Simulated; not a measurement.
# Ag6S8P2, a composed functional: a self-consistent calculation at fixed positions

Program: an electronic-structure code (development build), plane waves with its own PAW datasets. The cell is disordered. It was generated, and needn't be a real material.

## Input

Lengths are in Å, energies in eV and positions fractional. Keys for the starting density, mixing and convergence are left out.

```yaml
crystal:
  lattice:
    - [7.181915, 0.728656, -0.447176]
    - [-0.635458, 7.12649, 0.058211]
    - [0.841354, -0.159958, 6.760501]
  atoms:
    - { symbol: Ag, position: [0.192875, 0.419008, 0.469318] }
    - { symbol: Ag, position: [0.860165, 0.720493, 0.417532] }
    - { symbol: Ag, position: [0.787115, 0.641279, 0.864002] }
    - { symbol: Ag, position: [0.055649, 0.099358, 0.062043] }
    - { symbol: Ag, position: [0.381831, 0.671457, 0.040577] }
    - { symbol: Ag, position: [0.431591, 0.786895, 0.477344] }
    - { symbol: S, position: [0.827578, 0.01682, 0.738918] }
    - { symbol: S, position: [0.818983, 0.335651, 0.571445] }
    - { symbol: S, position: [0.496579, 0.453819, 0.695485] }
    - { symbol: S, position: [0.038091, 0.492328, 0.11147] }
    - { symbol: S, position: [0.103802, 0.028842, 0.468725] }
    - { symbol: S, position: [0.615002, 0.296251, 0.004821] }
    - { symbol: S, position: [0.396204, 0.123796, 0.256184] }
    - { symbol: S, position: [0.69426, 0.947625, 0.131928] }
    - { symbol: P, position: [0.394103, 0.109436, 0.739562] }
    - { symbol: P, position: [0.131691, 0.813658, 0.76717] }
kpoints:
  mp_grid: { grid: [3, 3, 3], shift: [0.5, 0.5, 0.5] }
magnetization:
  spin_polarized: false
scf:
  occupations: { method: fermi_dirac, width: 0.0678 }
  lower_state_search: "off"
hamiltonian:
  pseudopotentials: { kind: paw }
  xc: { exchange: pbe, correlation: vwn5 }
basis:
  ecutwfc: 420
```

## Result

- Free energy: -54751.7022 eV per cell, -3421.9814 eV per atom (its zero depends on the PAW datasets)
- Energy extrapolated to zero smearing: -54751.6238 eV per cell
- Valence electrons: 172
- k-points at the start of the run: 14
- Spin: not polarised

Electrons near each atom are the smooth valence density's integral over a sphere (radii in Å: Ag 1.40, S 1.32, P 1.39). The spheres may overlap, only waves up to 11 Å⁻¹ are summed, and the values aren't ionic charges.

| Atom | Electrons |
|---|---|
| Ag 1 | 17.87 |
| Ag 2 | 17.85 |
| Ag 3 | 17.90 |
| Ag 4 | 17.85 |
| Ag 5 | 17.83 |
| Ag 6 | 17.89 |
| S 7 | 5.06 |
| S 8 | 5.04 |
| S 9 | 5.11 |
| S 10 | 5.11 |
| S 11 | 5.14 |
| S 12 | 5.03 |
| S 13 | 5.07 |
| S 14 | 5.07 |
| P 15 | 3.92 |
| P 16 | 4.11 |

Long-wave Fourier components of the smooth valence density, as the integral over the cell of the density times exp(-iG·r), in electrons:

| h k l | d, Å | Re | Im |
|---|---|---|---|
| 1 0 0 | 7.219 | 7.46 | -6.65 |
| 0 1 0 | 7.152 | -10.4 | 31.0 |
| 0 0 1 | 6.800 | -4.23 | -5.52 |
| 1 1 0 | 5.115 | -9.44 | -16.8 |
| 1 0 1 | 5.103 | -15.4 | 4.51 |
| 1 -1 0 | 5.048 | 20.6 | 14.9 |
| 0 1 -1 | 4.996 | 8.67 | 1.35 |
| 0 1 1 | 4.863 | 6.60 | -14.4 |
| 1 0 -1 | 4.810 | 16.7 | 13.1 |
| 1 -1 1 | 4.176 | 24.0 | -1.74 |
| 1 1 1 | 4.133 | 27.1 | -7.29 |
| 1 1 -1 | 4.044 | 24.6 | -17.1 |
| 1 -1 -1 | 3.941 | -6.11 | -6.18 |
| 2 0 0 | 3.610 | -2.45 | 25.0 |

This state isn't known to be the ground state.
